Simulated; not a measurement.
# Be4C2, a composed functional: a self-consistent calculation at fixed positions

Program: an electronic-structure code (development build), plane waves with its own PAW datasets. The cell is a known structure type with other elements put in, at an estimated volume, with no exact symmetry. It was generated, and needn't be a real material.

## Input

Lengths are in Å, energies in eV and positions fractional. Keys for the starting density, mixing and convergence are left out.

```yaml
crystal:
  lattice:
    - [-4.40736479, 2.12103582, 2.1238015]
    - [2.22026231, 0.009986, 2.14697533]
    - [2.24666934, 2.22342974, -0.01642002]
  atoms:
    - { symbol: Be, position: [0.133562, 0.401299, 0.373968] }
    - { symbol: Be, position: [0.622244, 0.896827, 0.852509] }
    - { symbol: Be, position: [0.374382, 0.124047, 0.106799] }
    - { symbol: Be, position: [0.862452, 0.61318, 0.650076] }
    - { symbol: C, position: [0.997538, 0.011365, 0.990637] }
    - { symbol: C, position: [0.511165, 0.532413, 0.486669] }
kpoints:
  mp_grid: { grid: [4, 7, 7], shift: [0.5, 0.0, 0.5] }
magnetization:
  spin_polarized: false
scf:
  occupations: { method: fermi_dirac, width: 0.0415 }
  lower_state_search: "off"
hamiltonian:
  pseudopotentials: { kind: paw }
  xc: { exchange: rpbe, correlation: pbe }
basis:
  ecutwfc: 420
```

## Result

- Free energy: -880.1875 eV per cell, -146.6979 eV per atom (its zero depends on the PAW datasets)
- Energy extrapolated to zero smearing: -880.1875 eV per cell
- Valence electrons: 16
- k-points at the start of the run: 98
- Spin: not polarised

Electrons near each atom are the smooth valence density's integral over a sphere (radii in Å: Be 1.31, C 1.06). The spheres may overlap, only waves up to 11 Å⁻¹ are summed, and the values aren't ionic charges.

| Atom | Electrons |
|---|---|
| Be 1 | 2.95 |
| Be 2 | 3.12 |
| Be 3 | 2.99 |
| Be 4 | 3.15 |
| C 5 | 4.10 |
| C 6 | 4.17 |

Long-wave Fourier components of the smooth valence density, as its integral over the cell times exp(-iG·r), in electrons:

| h k l | d, Å | Re | Im |
|---|---|---|---|
| 1 0 0 | 4.974 | -0.10 | 0.30 |
| 1 -1 -1 | 2.680 | -0.06 | -0.19 |
| 0 0 1 | 2.674 | 0.03 | 0.10 |
| 0 1 0 | 2.607 | 0.01 | 0.28 |
| 1 0 -1 | 2.558 | 4.26 | -0.41 |
| 0 1 1 | 2.532 | 4.13 | -0.28 |
| 1 -1 0 | 2.518 | 3.89 | 0.44 |
| 2 0 0 | 2.487 | 3.81 | -0.23 |
| 2 -1 -1 | 2.218 | 2.40 | -0.02 |
| 1 0 1 | 2.195 | 2.36 | 0.11 |
| 1 1 0 | 2.145 | 2.24 | -0.49 |
| 2 0 -1 | 2.013 | 0.05 | 0.30 |
| 2 -1 0 | 2.003 | -0.02 | 0.04 |
| 1 1 1 | 1.986 | -0.01 | 0.22 |

This state isn't known to be the ground state.
